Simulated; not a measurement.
# Na4S8Co2, PBEsol: a self-consistent calculation at fixed positions

Program: an electronic-structure code (development build), plane waves with its own PAW datasets. The cell is a known structure type with other elements put in, at an estimated volume. It was generated, and needn't be a real material.

## Input

Lengths are in Å, energies in eV and positions fractional. Keys for the starting density, mixing and convergence are left out.

```yaml
crystal:
  lattice:
    - [3.38423266, 5.34076006, 0.0]
    - [3.38423266, -5.34076006, 0.0]
    - [0.0, 0.0, -8.24986028]
  atoms:
    - { symbol: Na, position: [0.1882, 0.8118, 0.75] }
    - { symbol: Na, position: [0.8118, 0.1882, 0.25] }
    - { symbol: S, position: [0.72758, 0.81244, 0.75] }
    - { symbol: S, position: [0.27242, 0.18756, 0.25] }
    - { symbol: S, position: [0.81244, 0.72758, 0.25] }
    - { symbol: S, position: [0.18756, 0.27242, 0.75] }
    - { symbol: S, position: [0.24929, 0.75071, 0.43598] }
    - { symbol: S, position: [0.75071, 0.24929, 0.93598] }
    - { symbol: S, position: [0.75071, 0.24929, 0.56402] }
    - { symbol: S, position: [0.24929, 0.75071, 0.06402] }
    - { symbol: Na, position: [0.5, 0.5, 0.0] }
    - { symbol: Na, position: [0.5, 0.5, 0.5] }
    - { symbol: Co, position: [0.85361, 0.14639, 0.75] }
    - { symbol: Co, position: [0.14639, 0.85361, 0.25] }
kpoints:
  mp_grid: { grid: [3, 3, 3], shift: [0.0, 0.0, 0.0] }
magnetization:
  spin_polarized: false
scf:
  occupations: { method: methfessel_paxton, width: 0.0767 }
  lower_state_search: "off"
hamiltonian:
  pseudopotentials: { kind: paw }
  xc: pbesol
basis:
  ecutwfc: 420
```

## Result

- Free energy: -23171.0321 eV per cell, -1655.0737 eV per atom (its zero depends on the PAW datasets)
- Energy extrapolated to zero smearing: -23171.0333 eV per cell
- Valence electrons: 118
- k-points at the start of the run: 8
- Spin: not polarised

Electrons near each atom are the smooth valence density's integral over a sphere (radii in Å: Na 1.40, S 1.32, Co 1.39). The spheres may overlap, only waves up to 11 Å⁻¹ are summed, and the values aren't ionic charges.

| Atom | Electrons |
|---|---|
| Na 1 | 8.28 |
| Na 2 | 8.28 |
| S 3 | 5.55 |
| S 4 | 5.55 |
| S 5 | 5.55 |
| S 6 | 5.55 |
| S 7 | 5.55 |
| S 8 | 5.55 |
| S 9 | 5.55 |
| S 10 | 5.55 |
| Na 11 | 8.38 |
| Na 12 | 8.38 |
| Co 13 | 18.68 |
| Co 14 | 18.68 |

Long-wave Fourier components of the smooth valence density, as its integral over the cell times exp(-iG·r), in electrons:

| h k l | d, Å | Re | Im |
|---|---|---|---|
| 0 1 0 | 5.717 | 11.2 | 0.00 |
| 1 0 0 | 5.717 | 11.2 | 0.00 |
| 1 -1 0 | 5.341 | -5.93 | 0.00 |
| 0 1 1 | 4.699 | 16.6 | 0.00 |
| 0 1 -1 | 4.699 | -16.6 | 0.00 |
| 1 0 1 | 4.699 | -16.6 | 0.00 |
| 1 0 -1 | 4.699 | 16.6 | 0.00 |
| 1 -1 1 | 4.483 | -26.0 | 0.00 |
| 1 -1 -1 | 4.483 | 26.0 | 0.00 |
| 0 0 2 | 4.125 | -33.0 | 0.00 |
| 1 1 0 | 3.384 | 54.4 | 0.00 |
| 0 1 2 | 3.345 | -36.4 | 0.00 |
| 0 1 -2 | 3.345 | -36.4 | 0.00 |
| 1 0 2 | 3.345 | -36.4 | 0.00 |

This state isn't known to be the ground state.
